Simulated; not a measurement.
# NiSr2N2, HSE06: a self-consistent calculation at fixed positions

Program: an electronic-structure code (development build), plane waves with its own PAW datasets. The cell is a known structure type with other elements put in, at an estimated volume. It was generated, and needn't be a real material.

## Input

Lengths are in Å, energies in eV and positions fractional. Keys for the starting density, mixing and convergence are left out.

```yaml
crystal:
  lattice:
    - [0.0, 3.783959, 0.0]
    - [3.783959, 0.0, 0.0]
    - [1.891979, 1.891979, -6.458957]
  atoms:
    - { symbol: Ni, position: [0.0, 0.0, 0.0], spin: 2.0 }
    - { symbol: Sr, position: [0.34681, 0.34681, 0.30638] }
    - { symbol: Sr, position: [0.65319, 0.65319, 0.69362] }
    - { symbol: "N", position: [0.14331, 0.14331, 0.71338] }
    - { symbol: "N", position: [0.85669, 0.85669, 0.28662] }
kpoints:
  mp_grid: { grid: [5, 5, 3], shift: [0, 0, 0] }
magnetization:
  spin_polarized: true
scf:
  occupations: { method: fermi_dirac, width: 0.0365 }
hamiltonian:
  pseudopotentials: { kind: paw }
  xc: hse06
basis:
  ecutwfc: 420
```

## Result

- Free energy: -13701.8007 eV per cell, -2740.3601 eV per atom (its zero depends on the PAW datasets)
- Energy extrapolated to zero smearing: -13701.8007 eV per cell
- Valence electrons: 48
- k-points at the start of the run: 24
- Spin: collinear
- Total spin moment of the cell: about 2.0 μB

Electrons near each atom are the smooth valence density's integral over a sphere (radii in Å: Ni 1.38, Sr 1.40, N 1.02). The spheres may overlap, only waves up to 11 Å⁻¹ are summed, and the values aren't ionic charges. The spin moments are the program's own, from other spheres that don't overlap.

| Atom | Electrons | Spin moment, μB |
|---|---|---|
| Ni 1 | 17.94 | 1.31 |
| Sr 2 | 8.08 | 0.01 |
| Sr 3 | 8.08 | 0.01 |
| N 4 | 4.78 | 0.27 |
| N 5 | 4.78 | 0.27 |

Long-wave Fourier components of the smooth valence density, as its integral over the cell times exp(-iG·r), in electrons:

| h k l | d, Å | Re | Im |
|---|---|---|---|
| 0 0 1 | 6.459 | 8.92 | 0.00 |
| 0 1 0 | 3.631 | 13.2 | 0.00 |
| 0 1 1 | 3.631 | 13.2 | 0.00 |
| 1 0 0 | 3.631 | 13.2 | 0.00 |
| 1 0 1 | 3.631 | 13.2 | 0.00 |
| 0 0 2 | 3.229 | -0.61 | 0.00 |
| 0 1 2 | 2.842 | 15.6 | 0.00 |
| 0 1 -1 | 2.842 | 15.6 | 0.00 |
| 1 0 2 | 2.842 | 15.6 | 0.00 |
| 1 0 -1 | 2.842 | 15.6 | 0.00 |
| 1 1 1 | 2.676 | 26.9 | 0.00 |
| 1 -1 0 | 2.676 | 26.9 | 0.00 |
| 1 1 0 | 2.472 | 8.22 | 0.00 |
| 1 1 2 | 2.472 | 8.22 | 0.00 |

This state isn't known to be the ground state.
